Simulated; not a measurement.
# Cr2F6Rb2, PBE +U: a self-consistent calculation at fixed positions

Program: an electronic-structure code (development build), plane waves with its own PAW datasets. The cell is a known structure type with other elements put in, at an estimated volume. It was generated, and needn't be a real material.

## Input

Lengths are in Å, energies in eV and positions fractional. Keys for the starting density, mixing and convergence are left out.

```yaml
crystal:
  lattice:
    - [4.25088444, 0.0, 0.0]
    - [0.0, 4.25088444, 0.0]
    - [0.0, 0.0, 8.50176888]
  atoms:
    - { symbol: Cr, position: [0.0, 0.0, 0.0], spin: 4.0 }
    - { symbol: Cr, position: [0.0, 0.0, 0.5], spin: 4.0 }
    - { symbol: F, position: [0.5, 0.0, 0.0] }
    - { symbol: F, position: [0.5, 0.0, 0.5] }
    - { symbol: F, position: [0.0, 0.5, 0.0] }
    - { symbol: F, position: [0.0, 0.5, 0.5] }
    - { symbol: F, position: [0.0, 0.0, 0.25] }
    - { symbol: F, position: [0.0, 0.0, 0.75] }
    - { symbol: Rb, position: [0.5, 0.5, 0.25] }
    - { symbol: Rb, position: [0.5, 0.5, 0.75] }
kpoints:
  mp_grid: { grid: [4, 4, 2], shift: [0.0, 0.0, 0.0] }
magnetization:
  spin_polarized: true
scf:
  occupations: { method: fermi_dirac, width: 0.0205 }
hamiltonian:
  pseudopotentials: { kind: paw }
  xc: pbe
  hubbard:
    projectors: all-electron-ortho-atomic
    sites: [{ species: Cr, l: d, u_eff: 6.79 }]
basis:
  ecutwfc: 420
```

## Result

- Free energy: -18144.6194 eV per cell, -1814.4619 eV per atom (its zero depends on the PAW datasets)
- Energy extrapolated to zero smearing: -18144.6194 eV per cell
- Valence electrons: 88
- k-points at the start of the run: 20 (the crystal's symmetry wasn't imposed)
- Spin: collinear
- Total spin moment of the cell: about 8.0 μB

Electrons near each atom are the smooth valence density's integral over a sphere (radii in Å: Cr 1.40, F 0.96, Rb 1.40). The spheres may overlap, only waves up to 11 Å⁻¹ are summed, and the values aren't ionic charges. The spin moments are the program's own, from other spheres that don't overlap.

| Atom | Electrons | Spin moment, μB |
|---|---|---|
| Cr 1 | 13.05 | 3.28 |
| Cr 2 | 13.03 | 3.27 |
| F 3 | 6.73 | 0.03 |
| F 4 | 6.73 | 0.00 |
| F 5 | 6.73 | 0.03 |
| F 6 | 6.73 | 0.02 |
| F 7 | 6.73 | 0.01 |
| F 8 | 6.73 | 0.01 |
| Rb 9 | 7.47 | 0.00 |
| Rb 10 | 7.47 | 0.00 |

Long-wave Fourier components of the smooth valence density, as the integral over the cell of the density times exp(-iG·r), in electrons:

| h k l | d, Å | Re | Im |
|---|---|---|---|
| 0 0 1 | 8.502 | 0.06 | 0.00 |
| 0 0 2 | 4.251 | 22.9 | 0.00 |
| 0 1 0 | 4.251 | 22.8 | 0.00 |
| 1 0 0 | 4.251 | 22.9 | 0.00 |
| 0 1 1 | 3.802 | 0.04 | 0.00 |
| 0 1 -1 | 3.802 | 0.04 | 0.00 |
| 1 0 1 | 3.802 | -0.03 | 0.00 |
| 1 0 -1 | 3.802 | -0.03 | 0.00 |
| 0 1 2 | 3.006 | 15.9 | 0.00 |
| 0 1 -2 | 3.006 | 15.9 | 0.00 |
| 1 0 2 | 3.006 | 16.0 | 0.00 |
| 1 0 -2 | 3.006 | 16.0 | 0.00 |
| 1 1 0 | 3.006 | 15.9 | 0.00 |
| 1 -1 0 | 3.006 | 15.9 | 0.00 |

This state isn't known to be the ground state.
